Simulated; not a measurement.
# V4Cl4O4, r2SCAN: a self-consistent calculation at fixed positions

Program: an electronic-structure code (development build), plane waves with its own PAW datasets. The cell is a slab in vacuum. It was generated, and needn't be a real material.

## Input

Lengths are in Å, energies in eV and positions fractional. Keys for the starting density, mixing and convergence are left out.

```yaml
crystal:
  lattice:
    - [3.202648, 0.0, 0.0]
    - [-0.02582, -3.743124, 0.0]
    - [0.0, 0.0, 24.972571]
  atoms:
    - { symbol: V, position: [0.543917, 0.990448, 0.187136] }
    - { symbol: V, position: [0.688447, 0.990968, 0.491498] }
    - { symbol: V, position: [0.027278, 0.498128, 0.117343] }
    - { symbol: V, position: [0.185608, 0.47743, 0.415674] }
    - { symbol: Cl, position: [0.082765, 0.978008, 0.252515] }
    - { symbol: Cl, position: [0.249577, 0.989379, 0.554614] }
    - { symbol: Cl, position: [0.518708, 0.505617, 0.054081] }
    - { symbol: Cl, position: [0.643486, 0.495373, 0.358493] }
    - { symbol: O, position: [0.070449, 0.005726, 0.140221] }
    - { symbol: O, position: [0.152796, 0.965733, 0.439893] }
    - { symbol: O, position: [0.566544, 0.498486, 0.161057] }
    - { symbol: O, position: [0.65758, 0.454758, 0.469138] }
kpoints:
  mp_grid: { grid: [6, 5, 1], shift: [0.5, 0.5, 0.0] }
magnetization:
  spin_polarized: false
scf:
  occupations: { method: fermi_dirac }
  lower_state_search: "off"
hamiltonian:
  pseudopotentials: { kind: paw }
  xc: r2scan
basis:
  ecutwfc: 500
```

## Result

- Free energy: -18286.9615 eV per cell, -1523.9135 eV per atom (its zero depends on the PAW datasets)
- Energy extrapolated to zero smearing: -18286.6714 eV per cell
- Valence electrons: 104
- k-points at the start of the run: 15
- Spin: not polarised

Electrons near each atom are the smooth valence density's integral over a sphere (radii in Å: V 1.40, Cl 1.28, O 0.95). The spheres may overlap, only waves up to 11 Å⁻¹ are summed, and the values aren't ionic charges.

| Atom | Electrons |
|---|---|
| V 1 | 12.94 |
| V 2 | 13.04 |
| V 3 | 13.21 |
| V 4 | 13.07 |
| Cl 5 | 6.35 |
| Cl 6 | 6.39 |
| Cl 7 | 6.38 |
| Cl 8 | 6.49 |
| O 9 | 5.86 |
| O 10 | 5.81 |
| O 11 | 5.88 |
| O 12 | 5.82 |

Long-wave Fourier components of the smooth valence density, as its integral over the cell times exp(-iG·r), in electrons:

| h k l | d, Å | Re | Im |
|---|---|---|---|
| 0 0 1 | 24.973 | -18.4 | -53.0 |
| 0 0 2 | 12.486 | 19.4 | -15.6 |
| 0 0 3 | 8.324 | -42.1 | -27.4 |
| 0 0 4 | 6.243 | -7.49 | 23.0 |
| 0 0 5 | 4.995 | -0.26 | 2.29 |
| 0 0 6 | 4.162 | 3.84 | 7.31 |
| 0 1 0 | 3.743 | 0.08 | 0.03 |
| 0 1 1 | 3.702 | -9.35 | 4.33 |
| 0 1 -1 | 3.702 | -9.79 | -2.43 |
| 0 1 2 | 3.586 | -4.41 | -8.58 |
| 0 1 -2 | 3.586 | -7.07 | 6.12 |
| 0 0 7 | 3.567 | 7.54 | -4.17 |
| 0 1 3 | 3.414 | -19.3 | 27.2 |
| 0 1 -3 | 3.414 | -15.2 | -27.7 |

This state isn't known to be the ground state.
